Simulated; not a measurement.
# OBNH2, r2SCANh: a self-consistent calculation at fixed positions

Program: an electronic-structure code (development build), plane waves with its own PAW datasets. The system is an isolated atom, molecule or cluster in a periodic box.

## Input

Lengths are in Å, energies in eV and positions fractional. Keys for the starting density, mixing and convergence are left out.

```yaml
crystal:
  lattice:
    - [8.975267, 0.0, 0.0]
    - [0.0, 10.228596, 0.0]
    - [0.0, 0.0, 9.660747]
  atoms:
    - { symbol: O, position: [0.51226376, 0.362777711, 0.404703523] }
    - { symbol: B, position: [0.543279987, 0.463744554, 0.525184402] }
    - { symbol: "N", position: [0.586563086, 0.551765929, 0.615898544] }
    - { symbol: H, position: [0.413436914, 0.383218914, 0.384101456] }
    - { symbol: H, position: [0.584354124, 0.637222289, 0.592549414] }
kpoints:
  mp_grid: { grid: [1, 1, 1], shift: [0, 0, 0] }
magnetization:
  spin_polarized: false
scf:
  occupations: { method: gaussian, width: 0.0665 }
hamiltonian:
  pseudopotentials: { kind: paw }
  xc: r2scanh
basis:
  ecutwfc: 500
```

## Result

- Free energy: -1140.1469 eV per cell, -228.0294 eV per atom (its zero depends on the PAW datasets)
- Valence electrons: 16
- k-points at the start of the run: 1
- Spin: not polarised

Electrons near each atom are the smooth valence density's integral over a sphere (radii in Å: O 0.95, B 1.15, N 1.02, H 0.66). The spheres may overlap, only waves up to 11 Å⁻¹ are summed, and the values aren't ionic charges.

| Atom | Electrons |
|---|---|
| O 1 | 5.86 |
| B 2 | 3.60 |
| N 3 | 5.38 |
| H 4 | 1.15 |
| H 5 | 1.18 |

Long-wave Fourier components of the smooth valence density, as its integral over the cell times exp(-iG·r), in electrons:

| h k l | d, Å | Re | Im |
|---|---|---|---|
| 0 1 0 | 10.229 | -12.4 | -3.41 |
| 0 0 1 | 9.661 | -12.5 | 0.39 |
| 1 0 0 | 8.975 | -14.1 | 3.85 |
| 0 1 1 | 7.023 | 5.51 | 1.55 |
| 0 1 -1 | 7.023 | 13.8 | 4.20 |
| 1 1 0 | 6.746 | 9.99 | 0.14 |
| 1 -1 0 | 6.746 | 11.7 | -6.84 |
| 1 0 1 | 6.575 | 9.10 | -2.72 |
| 1 0 -1 | 6.575 | 13.0 | -3.10 |
| 1 1 1 | 5.531 | -2.35 | -0.34 |
| 1 1 -1 | 5.531 | -13.4 | -0.43 |
| 1 -1 1 | 5.531 | -11.1 | 6.92 |
| 1 -1 -1 | 5.531 | -7.05 | 3.98 |
| 0 2 0 | 5.114 | 4.70 | 3.37 |

This state isn't known to be the ground state.
